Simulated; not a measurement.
# Ho2Ta2O8, PBE: a self-consistent calculation at fixed positions

Program: an electronic-structure code (development build), plane waves with its own PAW datasets. The cell is strained, with displaced atoms. It was generated, and needn't be a real material.

## Input

Lengths are in Å, energies in eV and positions fractional. Keys for the starting density, mixing and convergence are left out.

```yaml
crystal:
  lattice:
    - [4.952705, -0.027878, 0.034618]
    - [-0.029736, 5.359569, -0.073339]
    - [-0.542921, -0.067566, 5.343083]
  atoms:
    - { symbol: Ho, position: [0.521896, 0.704365, 0.236495] }
    - { symbol: Ho, position: [0.515219, 0.275062, 0.755695] }
    - { symbol: Ta, position: [0.99724, 0.182253, 0.243853] }
    - { symbol: Ta, position: [0.985079, 0.809781, 0.748956] }
    - { symbol: O, position: [0.257165, 0.429686, 0.390364] }
    - { symbol: O, position: [0.769802, 0.429685, 0.092008] }
    - { symbol: O, position: [0.756461, 0.568824, 0.58713] }
    - { symbol: O, position: [0.246846, 0.583393, 0.912524] }
    - { symbol: O, position: [0.22762, 0.064274, 0.999518] }
    - { symbol: O, position: [0.765952, 0.052815, 0.516268] }
    - { symbol: O, position: [0.770761, 0.949721, 0.006682] }
    - { symbol: O, position: [0.231845, 0.949441, 0.504677] }
kpoints:
  mp_grid: { grid: [4, 4, 4], shift: [0.0, 0.5, 0.0] }
magnetization:
  spin_polarized: false
scf:
  occupations: { method: methfessel_paxton, width: 0.0269 }
  lower_state_search: "off"
hamiltonian:
  pseudopotentials: { kind: paw }
  xc: pbe
basis:
  ecutwfc: 420
```

## Result

- Free energy: -47052.2377 eV per cell, -3921.0198 eV per atom (its zero depends on the PAW datasets)
- Energy extrapolated to zero smearing: -47052.2372 eV per cell
- Valence electrons: 116
- k-points at the start of the run: 32
- Spin: not polarised

Electrons near each atom are the smooth valence density's integral over a sphere (radii in Å: Ho 1.40, Ta 1.40, O 0.95). The spheres may overlap, only waves up to 11 Å⁻¹ are summed, and the values aren't ionic charges.

| Atom | Electrons |
|---|---|
| Ho 1 | 19.20 |
| Ho 2 | 19.08 |
| Ta 3 | 11.97 |
| Ta 4 | 11.97 |
| O 5 | 5.75 |
| O 6 | 5.83 |
| O 7 | 5.82 |
| O 8 | 5.76 |
| O 9 | 5.81 |
| O 10 | 5.80 |
| O 11 | 5.87 |
| O 12 | 5.74 |

Long-wave Fourier components of the smooth valence density, as its integral over the cell times exp(-iG·r), in electrons:

| h k l | d, Å | Re | Im |
|---|---|---|---|
| 0 1 0 | 5.358 | 0.90 | -0.49 |
| 0 0 1 | 5.345 | 2.80 | -0.21 |
| 1 0 0 | 4.931 | -11.9 | 4.93 |
| 0 1 -1 | 3.836 | -11.1 | -2.56 |
| 1 0 -1 | 3.808 | -0.10 | -0.15 |
| 0 1 1 | 3.734 | 9.89 | 2.95 |
| 1 -1 0 | 3.653 | 15.3 | -1.04 |
| 1 1 0 | 3.603 | 13.1 | 0.00 |
| 1 0 1 | 3.465 | -1.20 | -0.41 |
| 1 1 -1 | 3.116 | 40.2 | -2.04 |
| 1 -1 -1 | 3.091 | -39.2 | 6.72 |
| 1 -1 1 | 2.946 | 37.0 | -3.23 |
| 1 1 1 | 2.874 | -36.1 | 0.30 |
| 0 2 0 | 2.679 | -7.13 | -4.28 |

This state isn't known to be the ground state.
